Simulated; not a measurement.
# Li4P6Zr2, a composed functional: a self-consistent calculation at fixed positions

Program: an electronic-structure code (development build), plane waves with its own PAW datasets. The cell is a known structure type with other elements put in, at an estimated volume. It was generated, and needn't be a real material.

## Input

Lengths are in Å, energies in eV and positions fractional. Keys for the starting density, mixing and convergence are left out.

```yaml
crystal:
  lattice:
    - [3.089621, 5.158546, 0.0]
    - [3.089621, -5.158546, 0.0]
    - [2.366903, 0.0, -5.714768]
  atoms:
    - { symbol: Li, position: [0.733, 0.267, 0.75] }
    - { symbol: Li, position: [0.267, 0.733, 0.25] }
    - { symbol: P, position: [0.5, 0.0, 0.5] }
    - { symbol: P, position: [0.0, 0.5, 0.0] }
    - { symbol: Zr, position: [0.0919, 0.9081, 0.75] }
    - { symbol: Zr, position: [0.9081, 0.0919, 0.25] }
    - { symbol: P, position: [0.8394, 0.6762, 0.5221] }
    - { symbol: P, position: [0.3238, 0.1606, 0.9779] }
    - { symbol: P, position: [0.1606, 0.3238, 0.4779] }
    - { symbol: P, position: [0.6762, 0.8394, 0.0221] }
    - { symbol: Li, position: [0.4195, 0.5805, 0.75] }
    - { symbol: Li, position: [0.5805, 0.4195, 0.25] }
kpoints:
  mp_grid: { grid: [4, 4, 3], shift: [0.5, 0.5, 0.5] }
magnetization:
  spin_polarized: false
scf:
  occupations: { method: fermi_dirac }
  lower_state_search: "off"
hamiltonian:
  pseudopotentials: { kind: paw }
  xc: { exchange: r2scan, correlation: pbe }
basis:
  ecutwfc: 500
```

## Result

- Free energy: -13768.1712 eV per cell, -1147.3476 eV per atom (its zero depends on the PAW datasets)
- Energy extrapolated to zero smearing: -13768.0824 eV per cell
- Valence electrons: 66
- k-points at the start of the run: 16
- Spin: not polarised

Electrons near each atom are the smooth valence density's integral over a sphere (radii in Å: Li 1.40, P 1.39, Zr 1.40). The spheres may overlap, only waves up to 11 Å⁻¹ are summed, and the values aren't ionic charges.

| Atom | Electrons |
|---|---|
| Li 1 | 3.20 |
| Li 2 | 3.20 |
| P 3 | 4.77 |
| P 4 | 4.77 |
| Zr 5 | 10.57 |
| Zr 6 | 10.57 |
| P 7 | 4.64 |
| P 8 | 4.64 |
| P 9 | 4.64 |
| P 10 | 4.64 |
| Li 11 | 3.13 |
| Li 12 | 3.13 |

Long-wave Fourier components of the smooth valence density, as its integral over the cell times exp(-iG·r), in electrons:

| h k l | d, Å | Re | Im |
|---|---|---|---|
| 1 -1 0 | 5.159 | 5.48 | 0.00 |
| 0 1 0 | 4.995 | 11.0 | 0.00 |
| 1 0 0 | 4.995 | 11.0 | 0.00 |
| 0 1 1 | 4.601 | -7.24 | 0.00 |
| 1 0 1 | 4.601 | 7.24 | 0.00 |
| 1 -1 1 | 3.829 | 12.4 | 0.00 |
| 1 -1 -1 | 3.829 | -12.4 | 0.00 |
| 0 1 -1 | 3.259 | 4.96 | 0.00 |
| 1 0 -1 | 3.259 | -4.96 | 0.00 |
| 1 -2 0 | 2.946 | -0.86 | 0.00 |
| 2 -1 0 | 2.946 | -0.86 | 0.00 |
| 0 1 2 | 2.941 | -4.01 | 0.00 |
| 1 0 2 | 2.941 | -4.01 | 0.00 |
| 1 -2 -1 | 2.858 | -8.57 | 0.00 |

This state isn't known to be the ground state.
